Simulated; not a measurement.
# AgCd, a composed functional: a self-consistent calculation at fixed positions

Program: an electronic-structure code (development build), plane waves with its own PAW datasets. The cell matches entry 9008796 of the Crystallography Open Database, at 1.044 times its volume per atom.

## Input

Lengths are in Å, energies in eV and positions fractional. Keys for the starting density, mixing and convergence are left out.

```yaml
crystal:
  lattice:
    - [3.378138, 0.0, 0.0]
    - [0.0, 3.378138, 0.0]
    - [0.0, 0.0, 3.378138]
  atoms:
    - { symbol: Ag, position: [0.0, 0.0, 0.0] }
    - { symbol: Cd, position: [0.5, 0.5, 0.5] }
kpoints:
  mp_grid: { grid: [3, 3, 3], shift: [0, 0, 0] }
magnetization:
  spin_polarized: false
scf:
  occupations: { method: fermi_dirac }
hamiltonian:
  pseudopotentials: { kind: paw }
  xc:
    exchange: pbe
    correlation: pbe
    exx: { coeff: 0.336, omega: 0.108 }
basis:
  ecutwfc: 420
```

## Result

The hybrid ran on the mesh above. Its free energy and density were then corrected to a 5×5×5 mesh, by adding the change that a PBE run showed between the two meshes.

- Free energy: -15854.5714 eV per cell, -7927.2857 eV per atom (its zero depends on the PAW datasets)
- Valence electrons: 39
- k-points at the start of the run: 4
- Spin: not polarised

Electrons near each atom are the smooth valence density's integral over a sphere (radii in Å: Ag 1.40, Cd 1.40). The spheres may overlap, only waves up to 11 Å⁻¹ are summed, and the values aren't ionic charges.

| Atom | Electrons |
|---|---|
| Ag 1 | 18.08 |
| Cd 2 | 18.73 |

Long-wave Fourier components of the smooth valence density, as its integral over the cell times exp(-iG·r), in electrons:

| h k l | d, Å | Re | Im |
|---|---|---|---|
| 0 0 1 | 3.378 | -0.79 | 0.00 |
| 0 1 0 | 3.378 | -0.79 | 0.00 |
| 1 0 0 | 3.378 | -0.79 | 0.00 |
| 0 1 1 | 2.389 | 21.6 | 0.00 |
| 0 1 -1 | 2.389 | 21.6 | 0.00 |
| 1 0 1 | 2.389 | 21.6 | 0.00 |
| 1 0 -1 | 2.389 | 21.6 | 0.00 |
| 1 1 0 | 2.389 | 21.6 | 0.00 |
| 1 -1 0 | 2.389 | 21.6 | 0.00 |
| 1 1 1 | 1.950 | -0.88 | 0.00 |
| 1 1 -1 | 1.950 | -0.88 | 0.00 |
| 1 -1 1 | 1.950 | -0.88 | 0.00 |
| 1 -1 -1 | 1.950 | -0.88 | 0.00 |
| 0 0 2 | 1.689 | 13.7 | 0.00 |

This state isn't known to be the ground state.
